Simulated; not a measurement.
# Fe2F6, r2SCAN: a self-consistent calculation at fixed positions

Program: an electronic-structure code (development build), plane waves with its own PAW datasets. The cell is a slab in vacuum. It was generated, and needn't be a real material.

## Input

Lengths are in Å, energies in eV and positions fractional. Keys for the starting density, mixing and convergence are left out.

```yaml
crystal:
  lattice:
    - [5.219897, 0.0, 0.0]
    - [2.368432, -4.564251, 0.0]
    - [0.0, 0.0, 20.02204]
  atoms:
    - { symbol: Fe, position: [0.136062, 0.143768, 0.085652] }
    - { symbol: Fe, position: [0.773539, 0.799467, 0.193138] }
    - { symbol: F, position: [0.941858, 0.517848, 0.120182] }
    - { symbol: F, position: [0.799848, 0.221966, 0.035258] }
    - { symbol: F, position: [0.978306, 0.997477, 0.16046] }
    - { symbol: F, position: [0.336724, 0.751146, 0.05465] }
    - { symbol: F, position: [0.467313, 0.062256, 0.142691] }
    - { symbol: F, position: [0.284213, 0.271419, 0.017906] }
kpoints:
  mp_grid: { grid: [4, 4, 1], shift: [0.0, 0.5, 0.0] }
magnetization:
  spin_polarized: false
scf:
  occupations: { method: fermi_dirac }
  lower_state_search: "off"
hamiltonian:
  pseudopotentials: { kind: paw }
  xc: r2scan
basis:
  ecutwfc: 500
```

## Result

- Free energy: -13822.2698 eV per cell, -1727.7837 eV per atom (its zero depends on the PAW datasets)
- Energy extrapolated to zero smearing: -13822.0850 eV per cell
- Valence electrons: 74
- k-points at the start of the run: 8
- Spin: not polarised

Electrons near each atom are the smooth valence density's integral over a sphere (radii in Å: Fe 1.40, F 0.96). The spheres may overlap, only waves up to 11 Å⁻¹ are summed, and the values aren't ionic charges.

| Atom | Electrons |
|---|---|
| Fe 1 | 16.45 |
| Fe 2 | 15.58 |
| F 3 | 6.72 |
| F 4 | 6.56 |
| F 5 | 6.72 |
| F 6 | 6.58 |
| F 7 | 6.74 |
| F 8 | 6.58 |

Long-wave Fourier components of the smooth valence density, as its integral over the cell times exp(-iG·r), in electrons:

| h k l | d, Å | Re | Im |
|---|---|---|---|
| 0 0 1 | 20.022 | 52.8 | -43.5 |
| 0 0 2 | 10.011 | 10.2 | -52.1 |
| 0 0 3 | 6.674 | -15.3 | -28.6 |
| 0 0 4 | 5.005 | -10.9 | -4.82 |
| 1 0 0 | 4.633 | 14.0 | -0.52 |
| 0 1 0 | 4.564 | 18.5 | -5.42 |
| 1 0 1 | 4.514 | 16.6 | -17.9 |
| 1 0 -1 | 4.514 | 2.10 | 2.05 |
| 0 1 1 | 4.450 | 16.4 | -25.4 |
| 0 1 -1 | 4.450 | 5.88 | 2.19 |
| 1 1 0 | 4.427 | -14.6 | -8.47 |
| 1 1 1 | 4.323 | -7.38 | 2.80 |
| 1 1 -1 | 4.323 | -4.35 | -24.0 |
| 1 0 2 | 4.205 | -1.05 | -31.4 |

This state isn't known to be the ground state.
